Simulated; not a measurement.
# Bi2Ag2Sm2, PBE: a self-consistent calculation at fixed positions

Program: an electronic-structure code (development build), plane waves with its own PAW datasets. The cell is a known structure type with other elements put in, then strained and with its atoms displaced. It was generated, and needn't be a real material.

## Input

Lengths are in Å, energies in eV and positions fractional. Keys for the starting density, mixing and convergence are left out.

```yaml
crystal:
  lattice:
    - [4.595546, -0.120685, 0.009786]
    - [-2.402289, 4.170376, -0.005324]
    - [0.016331, -0.000831, 7.895544]
  atoms:
    - { symbol: Bi, position: [0.334357, 0.698248, 0.24482] }
    - { symbol: Bi, position: [0.66104, 0.297681, 0.754557] }
    - { symbol: Ag, position: [0.348118, 0.671891, 0.739471] }
    - { symbol: Ag, position: [0.659822, 0.303947, 0.264999] }
    - { symbol: Sm, position: [0.034065, 0.982626, 0.986012] }
    - { symbol: Sm, position: [0.99402, 0.964264, 0.538541] }
kpoints:
  mp_grid: { grid: [5, 5, 3], shift: [0.5, 0.5, 0.5] }
magnetization:
  spin_polarized: true
scf:
  occupations: { method: gaussian, width: 0.0187 }
hamiltonian:
  pseudopotentials: { kind: paw }
  xc: pbe
basis:
  ecutwfc: 420
```

## Result

- Free energy: -56464.9430 eV per cell, -9410.8238 eV per atom (its zero depends on the PAW datasets)
- Energy extrapolated to zero smearing: -56464.9421 eV per cell
- Valence electrons: 100
- k-points at the start of the run: 38
- Spin: collinear
- Total spin moment of the cell: about 12.0 μB

Electrons near each atom are the smooth valence density's integral over a sphere (radii in Å: Bi 1.40, Ag 1.40, Sm 1.40). The spheres may overlap, only waves up to 11 Å⁻¹ are summed, and the values aren't ionic charges. The spin moments are the program's own, from other spheres that don't overlap.

| Atom | Electrons | Spin moment, μB |
|---|---|---|
| Bi 1 | 13.11 | -0.03 |
| Bi 2 | 13.20 | -0.02 |
| Ag 3 | 18.31 | 0.02 |
| Ag 4 | 18.26 | 0.00 |
| Sm 5 | 13.80 | 5.71 |
| Sm 6 | 13.82 | 5.69 |

Long-wave Fourier components of the smooth valence density, as its integral over the cell times exp(-iG·r), in electrons:

| h k l | d, Å | Re | Im |
|---|---|---|---|
| 0 0 1 | 7.896 | -1.67 | 4.71 |
| 0 1 0 | 4.106 | 3.43 | 2.70 |
| 1 -1 0 | 4.098 | -8.21 | -4.05 |
| 0 0 2 | 3.948 | -29.1 | -2.44 |
| 1 0 0 | 3.922 | -5.57 | -1.64 |
| 1 -1 1 | 3.643 | -7.94 | 4.57 |
| 0 1 -1 | 3.643 | 9.57 | -2.24 |
| 0 1 1 | 3.643 | -7.24 | 0.95 |
| 1 -1 -1 | 3.632 | 9.46 | -6.90 |
| 1 0 1 | 3.517 | 8.36 | -0.41 |
| 1 0 -1 | 3.507 | -6.42 | -5.34 |
| 1 -1 2 | 2.849 | 41.0 | -8.37 |
| 0 1 -2 | 2.846 | 24.3 | 5.53 |
| 0 1 2 | 2.846 | 34.6 | 0.94 |

This state isn't known to be the ground state. An open f shell has many self-consistent states, and a run often ends in a higher one.
